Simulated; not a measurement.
# BeHg, r2SCAN: a self-consistent calculation at fixed positions

Program: an electronic-structure code (development build), plane waves with its own PAW datasets. The cell is a known structure type with other elements put in, then strained and with its atoms displaced. It was generated, and needn't be a real material.

## Input

Lengths are in Å, energies in eV and positions fractional. Keys for the starting density, mixing and convergence are left out.

```yaml
crystal:
  lattice:
    - [3.388563, 0.109226, -0.038078]
    - [0.109226, 3.386469, 0.018604]
    - [-0.038078, 0.018604, 3.236012]
  atoms:
    - { symbol: Be, position: [0.991489, 0.991696, 0.999612] }
    - { symbol: Hg, position: [0.508001, 0.507939, 0.489121] }
kpoints:
  mp_grid: { grid: [5, 5, 6], shift: [0.5, 0.0, 0.5] }
magnetization:
  spin_polarized: false
scf:
  occupations: { method: fermi_dirac }
  lower_state_search: "off"
hamiltonian:
  pseudopotentials: { kind: paw }
  xc: r2scan
basis:
  ecutwfc: 500
```

## Result

- Free energy: -13919.6735 eV per cell, -6959.8367 eV per atom (its zero depends on the PAW datasets)
- Energy extrapolated to zero smearing: -13919.6605 eV per cell
- Valence electrons: 22
- k-points at the start of the run: 75
- Spin: not polarised

Electrons near each atom are the smooth valence density's integral over a sphere (radii in Å: Be 1.31, Hg 1.40). The spheres may overlap, only waves up to 11 Å⁻¹ are summed, and the values aren't ionic charges.

| Atom | Electrons |
|---|---|
| Be 1 | 1.25 |
| Hg 2 | 18.58 |

Long-wave Fourier components of the smooth valence density, as its integral over the cell times exp(-iG·r), in electrons:

| h k l | d, Å | Re | Im |
|---|---|---|---|
| 1 0 0 | 3.383 | -13.1 | 0.73 |
| 0 1 0 | 3.381 | -13.1 | 0.72 |
| 0 0 1 | 3.235 | -12.7 | -0.91 |
| 1 1 0 | 2.473 | 10.4 | -1.01 |
| 1 0 -1 | 2.366 | 9.81 | -1.15 |
| 0 1 1 | 2.352 | 9.79 | 0.18 |
| 0 1 -1 | 2.323 | 9.56 | -1.12 |
| 1 -1 0 | 2.318 | 9.57 | 0.00 |
| 1 0 1 | 2.311 | 9.54 | 0.18 |
| 1 1 -1 | 1.972 | -7.49 | 1.27 |
| 1 1 1 | 1.957 | -7.50 | 0.23 |
| 1 -1 -1 | 1.906 | -7.21 | 0.49 |
| 1 -1 1 | 1.863 | -6.95 | -0.47 |
| 2 0 0 | 1.691 | 5.62 | -0.58 |

This state isn't known to be the ground state.
